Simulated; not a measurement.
# Hg2Nd2, a composed functional: a self-consistent calculation at fixed positions

Program: an electronic-structure code (development build), plane waves with its own PAW datasets. The cell matches entry 1523853 of the Crystallography Open Database, at 0.997 times its volume per atom.

## Input

Lengths are in Å, energies in eV and positions fractional. Keys for the starting density, mixing and convergence are left out.

```yaml
crystal:
  lattice:
    - [3.7746633, 3.7746633, 0.0]
    - [3.7746633, -3.7746633, 0.0]
    - [0.0, 0.0, 3.7746633]
  atoms:
    - { symbol: Hg, position: [0.0, 0.0, 0.0] }
    - { symbol: Hg, position: [0.5, 0.5, 0.0] }
    - { symbol: Nd, position: [0.0, 0.5, 0.5], spin: 3.0 }
    - { symbol: Nd, position: [0.5, 0.0, 0.5], spin: -3.0 }
kpoints:
  mp_grid: { grid: [4, 4, 5], shift: [0.0, 0.0, 0.5] }
magnetization:
  spin_polarized: true
scf:
  occupations: { method: gaussian, width: 0.0426 }
hamiltonian:
  pseudopotentials: { kind: paw }
  xc:
    exchange: { pbe: { weight: 1.0, kappa: 0.758, mu: 0.1587 } }
    correlation: { pbe: 1.0 }
basis:
  ecutwfc: 420
```

## Result

- Free energy: -41951.9963 eV per cell, -10487.9991 eV per atom (its zero depends on the PAW datasets)
- Energy extrapolated to zero smearing: -41951.9930 eV per cell
- Valence electrons: 68
- k-points at the start of the run: 42 (the crystal's symmetry wasn't imposed)
- Spin: collinear
- Total spin moment of the cell: about 0.0 μB

Electrons near each atom are the smooth valence density's integral over a sphere (radii in Å: Hg 1.40, Nd 1.40). The spheres may overlap, only waves up to 11 Å⁻¹ are summed, and the values aren't ionic charges. The spin moments are the program's own, from other spheres that don't overlap.

| Atom | Electrons | Spin moment, μB |
|---|---|---|
| Hg 1 | 18.68 | 0.00 |
| Hg 2 | 18.68 | 0.00 |
| Nd 3 | 11.55 | 3.46 |
| Nd 4 | 11.55 | -3.46 |

Long-wave Fourier components of the smooth valence density, as its integral over the cell times exp(-iG·r), in electrons:

| h k l | d, Å | Re | Im |
|---|---|---|---|
| 0 0 1 | 3.775 | 12.7 | 0.00 |
| 1 1 0 | 3.775 | 12.7 | 0.00 |
| 1 -1 0 | 3.775 | 12.7 | 0.00 |
| 0 2 0 | 2.669 | 33.6 | 0.00 |
| 1 1 1 | 2.669 | 33.6 | 0.00 |
| 1 1 -1 | 2.669 | 33.6 | 0.00 |
| 1 -1 1 | 2.669 | 33.6 | 0.00 |
| 1 -1 -1 | 2.669 | 33.6 | 0.00 |
| 2 0 0 | 2.669 | 33.6 | 0.00 |
| 2 0 1 | 2.179 | 9.35 | 0.00 |
| 2 0 -1 | 2.179 | 9.35 | 0.00 |
| 0 2 1 | 2.179 | 9.35 | 0.00 |
| 0 2 -1 | 2.179 | 9.35 | 0.00 |
| 0 0 2 | 1.887 | 19.5 | 0.00 |

This state isn't known to be the ground state. An open f shell has many self-consistent states, and a run often ends in a higher one.
